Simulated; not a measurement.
# Si, CAM-B3LYP: a self-consistent calculation at fixed positions

Program: an electronic-structure code (development build), plane waves with its own PAW datasets. The system is an isolated atom, molecule or cluster in a periodic box.

## Input

Lengths are in Å, energies in eV and positions fractional. Keys for the starting density, mixing and convergence are left out.

```yaml
crystal:
  lattice:
    - [11.77022, 0.0, 0.0]
    - [0.0, 11.4975, 0.0]
    - [0.0, 0.0, 11.536614]
  atoms:
    - { symbol: Si, position: [0.5, 0.5, 0.5], spin: 3.0 }
kpoints:
  mp_grid: { grid: [1, 1, 1], shift: [0, 0, 0] }
magnetization:
  spin_polarized: true
scf:
  occupations: { method: fermi_dirac }
hamiltonian:
  pseudopotentials: { kind: paw }
  xc: cam_b3lyp
basis:
  ecutwfc: 420
total_charge: -1
```

## Result

- Free energy: -638.1699 eV per cell, -638.1699 eV per atom (its zero depends on the PAW datasets)
- Energy extrapolated to zero smearing: -638.1699 eV per cell
- Valence electrons: 5
- k-points at the start of the run: 1
- Spin: collinear
- Total spin moment of the cell: about 3.0 μB

Electrons near each atom are the smooth valence density's integral over a sphere (radii in Å: Si 1.40). The spheres may overlap, only waves up to 11 Å⁻¹ are summed, and the values aren't ionic charges. The spin moments are the program's own, from other spheres that don't overlap.

| Atom | Electrons | Spin moment, μB |
|---|---|---|
| Si 1 | 2.71 | 2.99 |

Long-wave Fourier components of the smooth valence density, as its integral over the cell times exp(-iG·r), in electrons:

| h k l | d, Å | Re | Im |
|---|---|---|---|
| 1 0 0 | 11.770 | -4.38 | 0.00 |
| 0 0 1 | 11.537 | -4.36 | 0.00 |
| 0 1 0 | 11.498 | -4.36 | 0.00 |
| 1 0 1 | 8.239 | 3.85 | 0.00 |
| 1 0 -1 | 8.239 | 3.85 | 0.00 |
| 1 1 0 | 8.225 | 3.85 | 0.00 |
| 1 -1 0 | 8.225 | 3.85 | 0.00 |
| 0 1 1 | 8.144 | 3.83 | 0.00 |
| 0 1 -1 | 8.144 | 3.83 | 0.00 |
| 1 1 1 | 6.697 | -3.40 | 0.00 |
| 1 1 -1 | 6.697 | -3.40 | 0.00 |
| 1 -1 1 | 6.697 | -3.40 | 0.00 |
| 1 -1 -1 | 6.697 | -3.40 | 0.00 |
| 2 0 0 | 5.885 | 3.06 | 0.00 |

This state isn't known to be the ground state.
